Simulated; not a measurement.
# Ta4Ni2S10, r2SCAN: a self-consistent calculation at fixed positions

Program: an electronic-structure code (development build), plane waves with its own PAW datasets. The cell is a known structure type with other elements put in, at an estimated volume. It was generated, and needn't be a real material. It carries a charge of +1 e.

## Input

Lengths are in Å, energies in eV and positions fractional. Keys for the starting density, mixing and convergence are left out.

```yaml
crystal:
  lattice:
    - [3.314968, 0.0, 0.0]
    - [0.0, 5.652903, 0.0]
    - [0.0, 0.0, 14.961241]
  atoms:
    - { symbol: Ta, position: [0.25, 0.4822, 0.11304] }
    - { symbol: Ta, position: [0.75, 0.5178, 0.61304] }
    - { symbol: Ta, position: [0.75, 0.5178, 0.88696] }
    - { symbol: Ta, position: [0.25, 0.4822, 0.38696] }
    - { symbol: Ni, position: [0.75, 0.471, 0.25] }
    - { symbol: Ni, position: [0.25, 0.529, 0.75] }
    - { symbol: S, position: [0.25, 0.255, 0.5365] }
    - { symbol: S, position: [0.75, 0.745, 0.0365] }
    - { symbol: S, position: [0.75, 0.745, 0.4635] }
    - { symbol: S, position: [0.25, 0.255, 0.9635] }
    - { symbol: S, position: [0.75, 0.177, 0.14863] }
    - { symbol: S, position: [0.25, 0.823, 0.64863] }
    - { symbol: S, position: [0.25, 0.823, 0.85137] }
    - { symbol: S, position: [0.75, 0.177, 0.35137] }
    - { symbol: S, position: [0.75, 0.262, 0.75] }
    - { symbol: S, position: [0.25, 0.738, 0.25] }
kpoints:
  mp_grid: { grid: [5, 3, 2], shift: [0.5, 0.5, 0.5] }
magnetization:
  spin_polarized: false
scf:
  occupations: { method: fermi_dirac }
  lower_state_search: "off"
hamiltonian:
  pseudopotentials: { kind: paw }
  xc: r2scan
total_charge: 1
basis:
  ecutwfc: 500
```

## Result

- Free energy: -60552.4088 eV per cell, -3784.5255 eV per atom (its zero depends on the PAW datasets)
- Energy extrapolated to zero smearing: -60552.3245 eV per cell
- Valence electrons: 147
- k-points at the start of the run: 6
- Spin: not polarised

Electrons near each atom are the smooth valence density's integral over a sphere (radii in Å: Ta 1.40, Ni 1.38, S 1.32). The spheres may overlap, only waves up to 11 Å⁻¹ are summed, and the values aren't ionic charges.

| Atom | Electrons |
|---|---|
| Ta 1 | 11.21 |
| Ta 2 | 11.21 |
| Ta 3 | 11.21 |
| Ta 4 | 11.21 |
| Ni 5 | 18.39 |
| Ni 6 | 18.39 |
| S 7 | 5.41 |
| S 8 | 5.41 |
| S 9 | 5.41 |
| S 10 | 5.41 |
| S 11 | 5.42 |
| S 12 | 5.42 |
| S 13 | 5.42 |
| S 14 | 5.42 |
| S 15 | 5.47 |
| S 16 | 5.47 |

Long-wave Fourier components of the smooth valence density, as the integral over the cell of the density times exp(-iG·r), in electrons:

| h k l | d, Å | Re | Im |
|---|---|---|---|
| 0 0 2 | 7.481 | -25.1 | 0.00 |
| 0 1 0 | 5.653 | -66.4 | 0.00 |
| 0 1 1 | 5.288 | -8.78 | 0.00 |
| 0 1 -1 | 5.288 | 8.78 | 0.00 |
| 0 1 2 | 4.510 | 23.4 | 0.00 |
| 0 1 -2 | 4.510 | 23.4 | 0.00 |
| 0 0 4 | 3.740 | 2.85 | 0.00 |
| 0 1 3 | 3.740 | 0.12 | 0.00 |
| 0 1 -3 | 3.740 | -0.12 | 0.00 |
| 1 0 1 | 3.236 | 16.0 | 0.00 |
| 1 0 -1 | 3.236 | -16.0 | 0.00 |
| 0 1 4 | 3.119 | -6.21 | 0.00 |
| 0 1 -4 | 3.119 | -6.21 | 0.00 |
| 1 1 0 | 2.860 | 5.72 | 0.00 |

This state isn't known to be the ground state. Spin polarisation was switched off, and a magnetic state may lie much lower.
